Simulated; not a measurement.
# F2Sr2Se2Cu2, r2SCAN: a self-consistent calculation at fixed positions

Program: an electronic-structure code (development build), plane waves with its own PAW datasets. The cell matches entry 1528748 of the Crystallography Open Database, at 0.970 times its volume per atom.

## Input

Lengths are in Å, energies in eV and positions fractional. Keys for the starting density, mixing and convergence are left out.

```yaml
crystal:
  lattice:
    - [4.0220175, 0.0, 0.0]
    - [0.0, 4.0220175, 0.0]
    - [0.0, 0.0, 8.75281288]
  atoms:
    - { symbol: F, position: [0.25, 0.75, 0.5] }
    - { symbol: F, position: [0.75, 0.25, 0.5] }
    - { symbol: Sr, position: [0.25, 0.25, 0.1601] }
    - { symbol: Sr, position: [0.75, 0.75, 0.8399] }
    - { symbol: Se, position: [0.25, 0.25, 0.6708] }
    - { symbol: Se, position: [0.75, 0.75, 0.3292] }
    - { symbol: Cu, position: [0.25, 0.75, 0.0], spin: 1.0 }
    - { symbol: Cu, position: [0.75, 0.25, 0.0], spin: 1.0 }
kpoints:
  mp_grid: { grid: [5, 5, 2], shift: [0.5, 0.5, 0.0] }
magnetization:
  spin_polarized: true
scf:
  occupations: { method: fermi_dirac }
hamiltonian:
  pseudopotentials: { kind: paw }
  xc: r2scan
basis:
  ecutwfc: 500
```

## Result

- Free energy: -32940.4320 eV per cell, -4117.5540 eV per atom (its zero depends on the PAW datasets)
- Energy extrapolated to zero smearing: -32940.3282 eV per cell
- Valence electrons: 104
- k-points at the start of the run: 26 (the crystal's symmetry wasn't imposed)
- Spin: collinear
- Total spin moment of the cell: about -2.6 μB

Electrons near each atom are the smooth valence density's integral over a sphere (radii in Å: F 0.96, Sr 1.40, Se 1.40, Cu 1.40). The spheres may overlap, only waves up to 11 Å⁻¹ are summed, and the values aren't ionic charges. The spin moments are the program's own, from other spheres that don't overlap.

| Atom | Electrons | Spin moment, μB |
|---|---|---|
| F 1 | 6.60 | -0.30 |
| F 2 | 6.60 | -0.30 |
| Sr 3 | 8.44 | -0.03 |
| Sr 4 | 8.44 | -0.03 |
| Se 5 | 14.63 | -0.56 |
| Se 6 | 14.63 | -0.56 |
| Cu 7 | 18.77 | -0.06 |
| Cu 8 | 18.77 | -0.06 |

Long-wave Fourier components of the smooth valence density, as its integral over the cell times exp(-iG·r), in electrons:

| h k l | d, Å | Re | Im |
|---|---|---|---|
| 0 0 1 | 8.753 | 18.0 | 0.00 |
| 0 0 2 | 4.376 | 25.9 | 0.00 |
| 0 1 1 | 3.655 | 11.7 | 0.00 |
| 0 1 -1 | 3.655 | -11.7 | 0.00 |
| 1 0 1 | 3.655 | 11.7 | 0.00 |
| 1 0 -1 | 3.655 | -11.7 | 0.00 |
| 0 1 2 | 2.961 | -26.1 | 0.00 |
| 0 1 -2 | 2.961 | 26.1 | 0.00 |
| 1 0 2 | 2.961 | -26.1 | 0.00 |
| 1 0 -2 | 2.961 | 26.1 | 0.00 |
| 0 0 3 | 2.918 | 30.3 | 0.00 |
| 1 1 0 | 2.844 | 9.64 | 0.00 |
| 1 -1 0 | 2.844 | -9.64 | 0.00 |
| 1 1 1 | 2.705 | 22.6 | 0.00 |

This state isn't known to be the ground state.
